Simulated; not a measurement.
# Pd3ScMn3ZnN, r2SCAN +U: a self-consistent calculation at fixed positions

Program: an electronic-structure code (development build), plane waves with its own PAW datasets. The cell is a stack of two films. It was generated, and needn't be a real material.

## Input

Lengths are in Å, energies in eV and positions fractional. Keys for the starting density, mixing and convergence are left out.

```yaml
crystal:
  lattice:
    - [3.975852, 0.066415, -0.04604]
    - [0.066415, 3.960392, 0.054706]
    - [-0.100862, 0.119847, 8.608316]
  atoms:
    - { symbol: Pd, position: [0.36347, 0.512464, 0.128788] }
    - { symbol: Pd, position: [0.871602, 0.501696, 0.36833] }
    - { symbol: Pd, position: [0.413728, 0.002228, 0.351987] }
    - { symbol: Sc, position: [0.86367, 0.035848, 0.134575] }
    - { symbol: Mn, position: [0.897942, 0.269524, 0.829855] }
    - { symbol: Mn, position: [0.905867, 0.780473, 0.604859] }
    - { symbol: Mn, position: [0.424076, 0.789686, 0.829329] }
    - { symbol: Zn, position: [0.447385, 0.278687, 0.600874] }
    - { symbol: "N", position: [0.921572, 0.777611, 0.827712] }
kpoints:
  mp_grid: { grid: [5, 5, 2], shift: [0.5, 0.0, 0.0] }
magnetization:
  spin_polarized: false
scf:
  occupations: { method: gaussian, width: 0.0887 }
  lower_state_search: "off"
hamiltonian:
  pseudopotentials: { kind: paw }
  xc: r2scan
  hubbard:
    projectors: all-electron-ortho-atomic
    sites:
      - { species: Mn, l: d, u_eff: 5.74 }
      - { species: Pd, l: d, u_eff: 1.72 }
basis:
  ecutwfc: 500
```

## Result

- Free energy: -38504.6111 eV per cell, -4278.2901 eV per atom (its zero depends on the PAW datasets)
- Energy extrapolated to zero smearing: -38504.6042 eV per cell
- Valence electrons: 127
- k-points at the start of the run: 26
- Spin: not polarised

Electrons near each atom are the smooth valence density's integral over a sphere (radii in Å: Pd 1.40, Sc 1.40, Mn 1.40, Zn 1.40, N 1.02). The spheres may overlap, only waves up to 11 Å⁻¹ are summed, and the values aren't ionic charges.

| Atom | Electrons |
|---|---|
| Pd 1 | 17.41 |
| Pd 2 | 17.48 |
| Pd 3 | 17.47 |
| Sc 4 | 9.53 |
| Mn 5 | 14.74 |
| Mn 6 | 14.65 |
| Mn 7 | 14.65 |
| Zn 8 | 11.34 |
| N 9 | 5.07 |

Eigenvalues of the Hubbard occupation matrices (for one spin):

- Pd 1 4d: 0.94 0.94 0.95 0.95 0.96
- Pd 2 4d: 0.94 0.95 0.95 0.96 0.97
- Pd 3 4d: 0.94 0.94 0.96 0.96 0.97
- Mn 5 3d: 0.07 0.15 0.78 0.94 0.96
- Mn 6 3d: 0.07 0.09 0.83 0.95 0.96
- Mn 7 3d: 0.06 0.13 0.76 0.95 0.97

Long-wave Fourier components of the smooth valence density, as its integral over the cell times exp(-iG·r), in electrons:

| h k l | d, Å | Re | Im |
|---|---|---|---|
| 0 0 1 | 8.604 | -7.82 | -1.41 |
| 0 0 2 | 4.302 | -16.6 | 8.74 |
| 1 0 0 | 3.973 | -3.18 | 5.20 |
| 0 1 0 | 3.958 | -3.72 | 5.21 |
| 1 0 -1 | 3.641 | 5.14 | -14.7 |
| 0 1 1 | 3.635 | -7.97 | 5.30 |
| 1 0 1 | 3.575 | -8.42 | 1.08 |
| 0 1 -1 | 3.557 | 2.21 | -5.95 |
| 0 1 2 | 2.955 | -4.48 | 4.65 |
| 1 0 -2 | 2.954 | 6.97 | -3.16 |
| 1 0 2 | 2.885 | -5.56 | 2.84 |
| 0 1 -2 | 2.872 | -2.48 | -7.57 |
| 0 0 3 | 2.868 | -10.6 | -6.24 |
| 1 1 0 | 2.853 | -3.63 | -0.33 |

This state isn't known to be the ground state.
